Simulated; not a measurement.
# Bi2Cu4O6, PBE +U: a self-consistent calculation at fixed positions

Program: an electronic-structure code (development build), plane waves with its own PAW datasets. The cell is a known structure type with other elements put in, then strained and with its atoms displaced. It was generated, and needn't be a real material.

## Input

Lengths are in Å, energies in eV and positions fractional. Keys for the starting density, mixing and convergence are left out.

```yaml
crystal:
  lattice:
    - [9.937351, -0.022063, 0.003058]
    - [-0.009206, 4.13251, 0.013077]
    - [0.001077, 0.011041, 3.491157]
  atoms:
    - { symbol: Bi, position: [0.248843, 0.247862, 0.34276] }
    - { symbol: Bi, position: [0.74313, 0.749865, 0.664345] }
    - { symbol: Cu, position: [0.084683, 0.752262, 0.847007], spin: 1.0 }
    - { symbol: Cu, position: [0.417526, 0.748034, 0.84542], spin: -1.0 }
    - { symbol: Cu, position: [0.584541, 0.257091, 0.134571], spin: 1.0 }
    - { symbol: Cu, position: [0.913974, 0.249584, 0.149418], spin: -1.0 }
    - { symbol: O, position: [0.075973, 0.238541, 0.860076] }
    - { symbol: O, position: [0.424614, 0.252529, 0.875383] }
    - { symbol: O, position: [0.577243, 0.742583, 0.117731] }
    - { symbol: O, position: [0.921681, 0.745245, 0.118038] }
    - { symbol: O, position: [0.245393, 0.752549, 0.599266] }
    - { symbol: O, position: [0.746823, 0.24825, 0.405819] }
kpoints:
  mp_grid: { grid: [2, 4, 5], shift: [0.5, 0.0, 0.0] }
magnetization:
  spin_polarized: true
scf:
  occupations: { method: methfessel_paxton, width: 0.0288 }
hamiltonian:
  pseudopotentials: { kind: paw }
  xc: pbe
  hubbard:
    projectors: all-electron-ortho-atomic
    sites: [{ species: Cu, l: d, u_eff: 5.76 }]
basis:
  ecutwfc: 420
```

## Result

- Free energy: -54685.9626 eV per cell, -4557.1635 eV per atom (its zero depends on the PAW datasets)
- Energy extrapolated to zero smearing: -54685.9626 eV per cell
- Valence electrons: 142
- k-points at the start of the run: 20
- Spin: collinear
- Total spin moment of the cell: about 0.0 μB

Electrons near each atom are the smooth valence density's integral over a sphere (radii in Å: Bi 1.40, Cu 1.40, O 0.95). The spheres may overlap, only waves up to 11 Å⁻¹ are summed, and the values aren't ionic charges. The spin moments are the program's own, from other spheres that don't overlap.

| Atom | Electrons | Spin moment, μB |
|---|---|---|
| Bi 1 | 12.80 | 0.00 |
| Bi 2 | 12.82 | 0.00 |
| Cu 3 | 19.36 | 0.29 |
| Cu 4 | 19.22 | -0.24 |
| Cu 5 | 19.36 | -0.29 |
| Cu 6 | 19.15 | 0.24 |
| O 7 | 5.64 | 0.15 |
| O 8 | 5.67 | -0.14 |
| O 9 | 5.68 | -0.15 |
| O 10 | 5.65 | 0.14 |
| O 11 | 5.75 | 0.00 |
| O 12 | 5.73 | -0.01 |

Long-wave Fourier components of the smooth valence density, as its integral over the cell times exp(-iG·r), in electrons:

| h k l | d, Å | Re | Im |
|---|---|---|---|
| 1 0 0 | 9.937 | -0.68 | 0.47 |
| 2 0 0 | 4.969 | 12.1 | -1.69 |
| 0 1 0 | 4.132 | -0.49 | 0.02 |
| 1 -1 0 | 3.822 | -12.1 | -0.53 |
| 1 1 0 | 3.810 | 15.1 | -1.11 |
| 0 0 1 | 3.491 | 33.1 | 2.35 |
| 3 0 0 | 3.312 | -0.40 | 0.09 |
| 1 0 1 | 3.294 | 20.4 | 0.79 |
| 1 0 -1 | 3.293 | -22.7 | 2.51 |
| 2 -1 0 | 3.184 | -1.54 | -0.40 |
| 2 1 0 | 3.170 | 0.41 | 0.39 |
| 2 0 1 | 2.857 | 40.2 | 1.21 |
| 2 0 -1 | 2.856 | 36.7 | -1.27 |
| 0 1 1 | 2.675 | -49.5 | 0.03 |

This state isn't known to be the ground state.
